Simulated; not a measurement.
# Ca2NiGa4, r2SCAN: a self-consistent calculation at fixed positions

Program: an electronic-structure code (development build), plane waves with its own PAW datasets. The cell is a crystal's, with a point defect. It was generated, and needn't be a real material.

## Input

Lengths are in Å, energies in eV and positions fractional. Keys for the starting density, mixing and convergence are left out.

```yaml
crystal:
  lattice:
    - [4.008469, -0.015614, -0.021595]
    - [2.024174, -5.223792, 0.018684]
    - [0.037036, 0.039593, -7.043629]
  atoms:
    - { symbol: Ca, position: [0.376444, 0.16165, 0.257736] }
    - { symbol: Ca, position: [0.577611, 0.853978, 0.74979] }
    - { symbol: Ni, position: [0.676432, 0.574308, 0.279636] }
    - { symbol: Ga, position: [0.168089, 0.657388, 0.453551] }
    - { symbol: Ga, position: [0.858649, 0.376711, 0.92568] }
    - { symbol: Ga, position: [0.848161, 0.304703, 0.584502] }
    - { symbol: Ga, position: [0.161814, 0.658683, 0.05677] }
kpoints:
  mp_grid: { grid: [5, 4, 3], shift: [0.0, 0.5, 0.5] }
magnetization:
  spin_polarized: false
scf:
  occupations: { method: fermi_dirac }
  lower_state_search: "off"
hamiltonian:
  pseudopotentials: { kind: paw }
  xc: r2scan
basis:
  ecutwfc: 500
```

## Result

- Free energy: -24651.9079 eV per cell, -3521.7011 eV per atom (its zero depends on the PAW datasets)
- Energy extrapolated to zero smearing: -24651.8514 eV per cell
- Valence electrons: 90
- k-points at the start of the run: 30
- Spin: not polarised

Electrons near each atom are the smooth valence density's integral over a sphere (radii in Å: Ca 1.40, Ni 1.38, Ga 1.40). The spheres may overlap, only waves up to 11 Å⁻¹ are summed, and the values aren't ionic charges.

| Atom | Electrons |
|---|---|
| Ca 1 | 8.44 |
| Ca 2 | 8.46 |
| Ni 3 | 17.79 |
| Ga 4 | 12.12 |
| Ga 5 | 12.09 |
| Ga 6 | 12.02 |
| Ga 7 | 12.10 |

Long-wave Fourier components of the smooth valence density, as its integral over the cell times exp(-iG·r), in electrons:

| h k l | d, Å | Re | Im |
|---|---|---|---|
| 0 0 1 | 7.043 | -3.47 | -12.9 |
| 0 1 0 | 5.216 | -30.0 | 7.33 |
| 0 1 -1 | 4.214 | -10.4 | -11.8 |
| 0 1 1 | 4.169 | 8.15 | 13.5 |
| 1 1 0 | 3.751 | 3.39 | -16.4 |
| 1 0 0 | 3.732 | 5.53 | 10.5 |
| 0 0 2 | 3.522 | 0.15 | 4.26 |
| 1 1 1 | 3.319 | -0.34 | 1.72 |
| 1 0 1 | 3.317 | -4.77 | 5.77 |
| 1 1 -1 | 3.303 | -7.57 | -0.15 |
| 1 0 -1 | 3.279 | 9.24 | -9.62 |
| 0 1 -2 | 2.934 | -4.62 | 5.03 |
| 0 1 2 | 2.903 | -11.2 | -7.39 |
| 1 2 0 | 2.637 | -28.0 | 12.4 |

This state isn't known to be the ground state.
